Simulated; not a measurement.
# O8TaRb3, r2SCAN: a self-consistent calculation at fixed positions

Program: an electronic-structure code (development build), plane waves with its own PAW datasets. The cell is strained, with displaced atoms. It was generated, and needn't be a real material.

## Input

Lengths are in Å, energies in eV and positions fractional. Keys for the starting density, mixing and convergence are left out.

```yaml
crystal:
  lattice:
    - [-3.578671, 3.558075, 4.062094]
    - [3.618783, -3.568804, 4.106572]
    - [3.572951, 3.563083, -4.07148]
  atoms:
    - { symbol: O, position: [0.344127, 0.340572, 0.273329] }
    - { symbol: O, position: [0.665758, 0.933886, 0.006863] }
    - { symbol: O, position: [0.071767, 0.066558, 0.723868] }
    - { symbol: O, position: [0.93147, 0.655005, 0.997099] }
    - { symbol: Ta, position: [0.997122, 0.994514, 0.999605] }
    - { symbol: Rb, position: [0.499535, 0.496481, 0.999026] }
    - { symbol: O, position: [0.266922, 0.266536, 0.43125] }
    - { symbol: O, position: [0.721648, 0.146488, 0.997293] }
    - { symbol: O, position: [0.844022, 0.835898, 0.566316] }
    - { symbol: O, position: [0.159948, 0.733411, 0.005213] }
    - { symbol: Rb, position: [0.751192, 0.252228, 0.505995] }
    - { symbol: Rb, position: [0.250444, 0.748838, 0.504394] }
kpoints:
  mp_grid: { grid: [4, 4, 4], shift: [0.5, 0.5, 0.5] }
magnetization:
  spin_polarized: false
scf:
  occupations: { method: fermi_dirac }
  lower_state_search: "off"
hamiltonian:
  pseudopotentials: { kind: paw }
  xc: r2scan
basis:
  ecutwfc: 500
```

## Result

- Free energy: -24322.6221 eV per cell, -2026.8852 eV per atom (its zero depends on the PAW datasets)
- Energy extrapolated to zero smearing: -24322.6221 eV per cell
- Valence electrons: 88
- k-points at the start of the run: 32
- Spin: not polarised

Electrons near each atom are the smooth valence density's integral over a sphere (radii in Å: O 0.95, Ta 1.40, Rb 1.40). The spheres may overlap, only waves up to 11 Å⁻¹ are summed, and the values aren't ionic charges.

| Atom | Electrons |
|---|---|
| O 1 | 5.65 |
| O 2 | 5.81 |
| O 3 | 5.68 |
| O 4 | 5.74 |
| Ta 5 | 10.99 |
| Rb 6 | 7.48 |
| O 7 | 5.63 |
| O 8 | 5.77 |
| O 9 | 5.66 |
| O 10 | 5.71 |
| Rb 11 | 7.49 |
| Rb 12 | 7.49 |

Long-wave Fourier components of the smooth valence density, as the integral over the cell of the density times exp(-iG·r), in electrons:

| h k l | d, Å | Re | Im |
|---|---|---|---|
| 0 1 0 | 5.424 | 12.0 | 0.42 |
| 0 1 -1 | 5.375 | 11.7 | 0.67 |
| 1 0 -1 | 5.372 | 11.0 | 0.32 |
| 1 0 0 | 5.361 | 11.7 | 0.09 |
| 1 -1 0 | 5.064 | 13.6 | -0.77 |
| 0 0 1 | 5.056 | 13.1 | 0.17 |
| 1 1 -1 | 4.084 | 0.66 | 1.05 |
| 1 -1 -1 | 3.596 | 2.24 | 0.40 |
| 1 -1 1 | 3.561 | 2.82 | -0.18 |
| 0 2 -1 | 3.193 | 15.2 | -15.6 |
| 1 1 0 | 3.185 | 13.9 | 17.2 |
| 1 1 -2 | 3.169 | 13.7 | 17.9 |
| 2 0 -1 | 3.166 | 13.9 | -16.1 |
| 1 -2 0 | 2.999 | -1.53 | 15.1 |

This state isn't known to be the ground state.
